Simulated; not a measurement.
# Cu6S6Se, PBEsol +U: a self-consistent calculation at fixed positions

Program: an electronic-structure code (development build), plane waves with its own PAW datasets. The cell is a crystal's, with a point defect. It was generated, and needn't be a real material.

## Input

Lengths are in Å, energies in eV and positions fractional. Keys for the starting density, mixing and convergence are left out.

```yaml
crystal:
  lattice:
    - [3.922435, 0.014053, -0.034896]
    - [-1.949047, 3.312096, 0.081482]
    - [-0.150603, 0.319112, 17.852425]
  atoms:
    - { symbol: Cu, position: [0.332846, 0.662431, 0.105772], spin: 1.0 }
    - { symbol: Cu, position: [0.654383, 0.314417, 0.600785], spin: 1.0 }
    - { symbol: Cu, position: [0.301633, 0.652549, 0.389411], spin: 1.0 }
    - { symbol: Cu, position: [0.623483, 0.283053, 0.900755], spin: 1.0 }
    - { symbol: Cu, position: [0.35068, 0.655333, 0.748898], spin: 1.0 }
    - { symbol: Cu, position: [0.708584, 0.331319, 0.253382], spin: 1.0 }
    - { symbol: S, position: [0.999706, 0.039985, 0.056878] }
    - { symbol: S, position: [0.009822, 0.989531, 0.56195] }
    - { symbol: S, position: [0.967736, 0.006663, 0.439922] }
    - { symbol: S, position: [0.004111, 0.006293, 0.941042] }
    - { symbol: S, position: [0.378864, 0.700437, 0.245626] }
    - { symbol: S, position: [0.623518, 0.330227, 0.749145] }
    - { symbol: Se, position: [0.311285, 0.600374, 0.965131] }
kpoints:
  mp_grid: { grid: [5, 5, 1], shift: [0.0, 0.5, 0.0] }
magnetization:
  spin_polarized: true
scf:
  occupations: { method: fermi_dirac }
  lower_state_search: "off"
hamiltonian:
  pseudopotentials: { kind: paw }
  xc: pbesol
  hubbard:
    projectors: all-electron-ortho-atomic
    sites: [{ species: Cu, l: d, u_eff: 2.08 }]
total_charge: -1
basis:
  ecutwfc: 420
```

## Result

- Free energy: -50251.0979 eV per cell, -3865.4691 eV per atom (its zero depends on the PAW datasets)
- Energy extrapolated to zero smearing: -50251.0041 eV per cell
- Valence electrons: 167
- k-points at the start of the run: 13
- Spin: collinear, with every site's spin moment under 0.01 μB

Electrons near each atom are the smooth valence density's integral over a sphere (radii in Å: Cu 1.40, S 1.32, Se 1.40). The spheres may overlap, only waves up to 11 Å⁻¹ are summed, and the values aren't ionic charges.

| Atom | Electrons |
|---|---|
| Cu 1 | 18.61 |
| Cu 2 | 18.54 |
| Cu 3 | 18.46 |
| Cu 4 | 18.94 |
| Cu 5 | 18.86 |
| Cu 6 | 18.80 |
| S 7 | 5.65 |
| S 8 | 5.41 |
| S 9 | 5.38 |
| S 10 | 6.19 |
| S 11 | 5.51 |
| S 12 | 5.57 |
| Se 13 | 15.87 |

Long-wave Fourier components of the smooth valence density, as its integral over the cell times exp(-iG·r), in electrons:

| h k l | d, Å | Re | Im |
|---|---|---|---|
| 0 0 1 | 17.841 | 15.5 | 2.04 |
| 0 0 2 | 8.920 | 1.05 | 6.71 |
| 0 0 3 | 5.947 | 14.8 | 10.8 |
| 0 0 4 | 4.460 | -6.05 | 8.32 |
| 0 0 5 | 3.568 | 3.78 | 18.4 |
| 1 0 0 | 3.388 | -41.8 | -12.4 |
| 1 -1 0 | 3.365 | -41.9 | 15.9 |
| 1 0 1 | 3.330 | -13.8 | -21.5 |
| 1 -1 -1 | 3.327 | -11.4 | 6.10 |
| 1 0 -1 | 3.326 | -2.49 | -2.36 |
| 0 1 0 | 3.317 | -41.6 | 2.10 |
| 1 -1 1 | 3.286 | 8.66 | 19.0 |
| 0 1 1 | 3.284 | 4.55 | 7.44 |
| 0 1 -1 | 3.240 | -16.5 | 4.25 |

This state isn't known to be the ground state.
